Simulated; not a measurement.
# PdSiMn, r2SCAN: a self-consistent calculation at fixed positions

Program: an electronic-structure code (development build), plane waves with its own PAW datasets. The cell is a known structure type with other elements put in, at an estimated volume. It was generated, and needn't be a real material.

## Input

Lengths are in Å, energies in eV and positions fractional. Keys for the starting density, mixing and convergence are left out.

```yaml
crystal:
  lattice:
    - [0.0, 2.837468, 2.837468]
    - [2.837468, 0.0, 2.837468]
    - [2.837468, 2.837468, 0.0]
  atoms:
    - { symbol: Pd, position: [0.5, 0.5, 0.5] }
    - { symbol: Si, position: [0.0, 0.0, 0.0] }
    - { symbol: Mn, position: [0.25, 0.25, 0.25] }
kpoints:
  mp_grid: { grid: [6, 6, 6], shift: [0.0, 0.0, 0.0] }
magnetization:
  spin_polarized: false
scf:
  occupations: { method: fermi_dirac }
  lower_state_search: "off"
hamiltonian:
  pseudopotentials: { kind: paw }
  xc: r2scan
basis:
  ecutwfc: 500
```

## Result

- Free energy: -11527.8179 eV per cell, -3842.6060 eV per atom (its zero depends on the PAW datasets)
- Energy extrapolated to zero smearing: -11527.7450 eV per cell
- Valence electrons: 37
- k-points at the start of the run: 16
- Spin: not polarised

Electrons near each atom are the smooth valence density's integral over a sphere (radii in Å: Pd 1.40, Si 1.40, Mn 1.40). The spheres may overlap, only waves up to 11 Å⁻¹ are summed, and the values aren't ionic charges.

| Atom | Electrons |
|---|---|
| Pd 1 | 17.49 |
| Si 2 | 3.45 |
| Mn 3 | 15.00 |

Long-wave Fourier components of the smooth valence density, as the integral over the cell of the density times exp(-iG·r), in electrons:

| h k l | d, Å | Re | Im |
|---|---|---|---|
| 0 0 1 | 3.276 | -11.1 | -11.0 |
| 0 1 0 | 3.276 | -11.1 | -11.0 |
| 1 0 0 | 3.276 | -11.1 | -11.0 |
| 1 1 1 | 3.276 | -11.1 | 11.0 |
| 0 1 1 | 2.837 | 1.90 | 0.00 |
| 1 0 1 | 2.837 | 1.90 | 0.00 |
| 1 1 0 | 2.837 | 1.90 | 0.00 |
| 1 2 1 | 2.006 | 14.9 | 0.00 |
| 2 1 1 | 2.006 | 14.9 | 0.00 |
| 0 1 -1 | 2.006 | 14.9 | 0.00 |
| 1 0 -1 | 2.006 | 14.9 | 0.00 |
| 1 1 2 | 2.006 | 14.9 | 0.00 |
| 1 -1 0 | 2.006 | 14.9 | 0.00 |
| 0 1 2 | 1.711 | -5.83 | 6.16 |

This state isn't known to be the ground state. Spin polarisation was switched off, and a magnetic state may lie much lower.
